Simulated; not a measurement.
# Au6GeSr2, a composed functional: a self-consistent calculation at fixed positions

Program: an electronic-structure code (development build), plane waves with its own PAW datasets. The cell is a crystal's, with a point defect. It was generated, and needn't be a real material.

## Input

Lengths are in Å, energies in eV and positions fractional. Keys for the starting density, mixing and convergence are left out.

```yaml
crystal:
  lattice:
    - [6.302295, -0.013594, -0.027113]
    - [-0.013594, 6.238487, -0.011653]
    - [-0.023909, -0.010276, 5.593273]
  atoms:
    - { symbol: Au, position: [0.001691, 0.495207, 0.497332] }
    - { symbol: Au, position: [0.005326, 0.987489, 0.502067] }
    - { symbol: Au, position: [0.49552, 0.003812, 0.501194] }
    - { symbol: Au, position: [0.500124, 0.500277, 0.490423] }
    - { symbol: Au, position: [0.246094, 0.248473, 0.837208] }
    - { symbol: Au, position: [0.756442, 0.747407, 0.171115] }
    - { symbol: Ge, position: [0.755379, 0.740651, 0.736042] }
    - { symbol: Sr, position: [0.250228, 0.741204, 0.005742] }
    - { symbol: Sr, position: [0.756887, 0.255783, 0.003866] }
kpoints:
  mp_grid: { grid: [3, 3, 3], shift: [0.0, 0.0, 0.0] }
magnetization:
  spin_polarized: false
scf:
  occupations: { method: tetrahedron }
  lower_state_search: "off"
hamiltonian:
  pseudopotentials: { kind: paw }
  xc:
    exchange: { pbe: { weight: 1.0, kappa: 0.511, mu: 0.2502 } }
    correlation: lyp
basis:
  ecutwfc: 420
```

## Result

- Free energy: -90397.9762 eV per cell, -10044.2196 eV per atom (its zero depends on the PAW datasets)
- Valence electrons: 148
- k-points at the start of the run: 14
- Spin: not polarised

Electrons near each atom are the smooth valence density's integral over a sphere (radii in Å: Au 1.40, Ge 1.40, Sr 1.40). The spheres may overlap, only waves up to 11 Å⁻¹ are summed, and the values aren't ionic charges.

| Atom | Electrons |
|---|---|
| Au 1 | 17.82 |
| Au 2 | 17.82 |
| Au 3 | 17.78 |
| Au 4 | 17.81 |
| Au 5 | 17.81 |
| Au 6 | 17.96 |
| Ge 7 | 13.14 |
| Sr 8 | 7.99 |
| Sr 9 | 7.99 |

Long-wave Fourier components of the smooth valence density, as its integral over the cell times exp(-iG·r), in electrons:

| h k l | d, Å | Re | Im |
|---|---|---|---|
| 1 0 0 | 6.302 | 1.85 | 11.3 |
| 0 1 0 | 6.238 | -1.63 | 12.9 |
| 0 0 1 | 5.593 | -35.2 | 10.4 |
| 1 -1 0 | 4.443 | 28.4 | -3.12 |
| 1 1 0 | 4.424 | -28.5 | -0.32 |
| 1 0 -1 | 4.201 | -13.4 | -1.53 |
| 0 1 -1 | 4.172 | -14.8 | -3.18 |
| 1 0 1 | 4.165 | 14.7 | 0.24 |
| 0 1 1 | 4.157 | 13.6 | -0.94 |
| 1 -1 -1 | 3.485 | 1.55 | -8.05 |
| 1 1 -1 | 3.485 | -2.52 | 10.4 |
| 1 -1 1 | 3.473 | 1.89 | 11.6 |
| 1 1 1 | 3.455 | -0.72 | -11.3 |
| 2 0 0 | 3.151 | 4.86 | 1.08 |

This state isn't known to be the ground state.
